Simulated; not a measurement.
# Ca15Se16, r2SCAN: a self-consistent calculation at fixed positions

Program: an electronic-structure code (development build), plane waves with its own PAW datasets. The cell is a crystal's, with a point defect. It was generated, and needn't be a real material.

## Input

Lengths are in Å, energies in eV and positions fractional. Keys for the starting density, mixing and convergence are left out.

```yaml
crystal:
  lattice:
    - [-5.987916, 3.084898, 2.945174]
    - [8.888295, 2.783283, 6.004804]
    - [2.746884, 8.752516, -5.882317]
  atoms:
    - { symbol: Ca, position: [0.986788, 0.007053, 0.992573] }
    - { symbol: Ca, position: [0.001087, 0.277309, 0.25957] }
    - { symbol: Ca, position: [0.971572, 0.492027, 0.478809] }
    - { symbol: Ca, position: [0.994883, 0.778197, 0.724781] }
    - { symbol: Ca, position: [0.974904, 0.632295, 0.127865] }
    - { symbol: Ca, position: [0.982048, 0.869756, 0.387433] }
    - { symbol: Ca, position: [0.991286, 0.147582, 0.621653] }
    - { symbol: Ca, position: [0.503315, 0.944703, 0.187223] }
    - { symbol: Ca, position: [0.507894, 0.161554, 0.452231] }
    - { symbol: Ca, position: [0.52787, 0.441476, 0.705056] }
    - { symbol: Ca, position: [0.504741, 0.717946, 0.926413] }
    - { symbol: Ca, position: [0.487313, 0.322939, 0.062925] }
    - { symbol: Ca, position: [0.491652, 0.552949, 0.305081] }
    - { symbol: Ca, position: [0.44022, 0.783989, 0.573493] }
    - { symbol: Ca, position: [0.49842, 0.067369, 0.812097] }
    - { symbol: Se, position: [0.270314, 0.458062, 0.101764] }
    - { symbol: Se, position: [0.25735, 0.732934, 0.33684] }
    - { symbol: Se, position: [0.257287, 0.996511, 0.583794] }
    - { symbol: Se, position: [0.268614, 0.225202, 0.851132] }
    - { symbol: Se, position: [0.275215, 0.0823, 0.203737] }
    - { symbol: Se, position: [0.248395, 0.337488, 0.478265] }
    - { symbol: Se, position: [0.247568, 0.588239, 0.724481] }
    - { symbol: Se, position: [0.243776, 0.814346, 0.941618] }
    - { symbol: Se, position: [0.745958, 0.170833, 0.017982] }
    - { symbol: Se, position: [0.798536, 0.4211, 0.297379] }
    - { symbol: Se, position: [0.757321, 0.636009, 0.530144] }
    - { symbol: Se, position: [0.757546, 0.907491, 0.79007] }
    - { symbol: Se, position: [0.795637, 0.799063, 0.15243] }
    - { symbol: Se, position: [0.754937, 0.026763, 0.407625] }
    - { symbol: Se, position: [0.769601, 0.286614, 0.663915] }
    - { symbol: Se, position: [0.766912, 0.548977, 0.884419] }
kpoints:
  mp_grid: { grid: [3, 2, 2], shift: [0.5, 0.5, 0.0] }
magnetization:
  spin_polarized: false
scf:
  occupations: { method: methfessel_paxton, width: 0.0275 }
  lower_state_search: "off"
hamiltonian:
  pseudopotentials: { kind: paw }
  xc: r2scan
basis:
  ecutwfc: 500
```

## Result

- Free energy: -115036.0383 eV per cell, -3710.8399 eV per atom (its zero depends on the PAW datasets)
- Energy extrapolated to zero smearing: -115036.0382 eV per cell
- Valence electrons: 406
- k-points at the start of the run: 6
- Spin: not polarised

Electrons near each atom are the smooth valence density's integral over a sphere (radii in Å: Ca 1.40, Se 1.40). The spheres may overlap, only waves up to 11 Å⁻¹ are summed, and the values aren't ionic charges.

| Atom | Electrons |
|---|---|
| Ca 1 | 8.43 |
| Ca 2 | 8.47 |
| Ca 3 | 8.69 |
| Ca 4 | 8.44 |
| Ca 5 | 8.44 |
| Ca 6 | 8.42 |
| Ca 7 | 8.48 |
| Ca 8 | 8.45 |
| Ca 9 | 8.49 |
| Ca 10 | 8.48 |
| Ca 11 | 8.55 |
| Ca 12 | 8.47 |
| Ca 13 | 8.39 |
| Ca 14 | 8.44 |
| Ca 15 | 8.41 |
| Se 16 | 15.16 |
| Se 17 | 15.15 |
| Se 18 | 15.23 |
| Se 19 | 15.10 |
| Se 20 | 15.12 |
| Se 21 | 15.13 |
| Se 22 | 15.05 |
| Se 23 | 15.16 |
| Se 24 | 15.02 |
| Se 25 | 15.36 |
| Se 26 | 15.19 |
| Se 27 | 15.22 |
| Se 28 | 15.19 |
| Se 29 | 15.18 |
| Se 30 | 15.12 |
| Se 31 | 15.05 |

Long-wave Fourier components of the smooth valence density, as its integral over the cell times exp(-iG·r), in electrons:

| h k l | d, Å | Re | Im |
|---|---|---|---|
| 0 0 1 | 10.816 | -7.84 | 0.47 |
| 0 1 0 | 10.417 | 4.08 | 5.13 |
| 0 1 1 | 7.859 | 4.16 | 10.6 |
| 0 1 -1 | 7.191 | 9.08 | 3.12 |
| 1 0 0 | 6.929 | -0.90 | 2.05 |
| 1 -1 0 | 6.892 | 0.37 | -11.7 |
| 1 -1 -1 | 6.123 | 6.39 | -7.03 |
| 1 0 -1 | 5.974 | -9.16 | 8.29 |
| 1 0 1 | 5.704 | -13.4 | -10.8 |
| 1 -1 1 | 5.544 | 12.6 | 5.54 |
| 0 0 2 | 5.408 | -2.94 | 1.94 |
| 0 2 0 | 5.208 | -1.14 | -4.11 |
| 1 1 0 | 5.061 | -1.79 | 6.32 |
| 1 -2 0 | 5.018 | -5.80 | 5.62 |

This state isn't known to be the ground state.
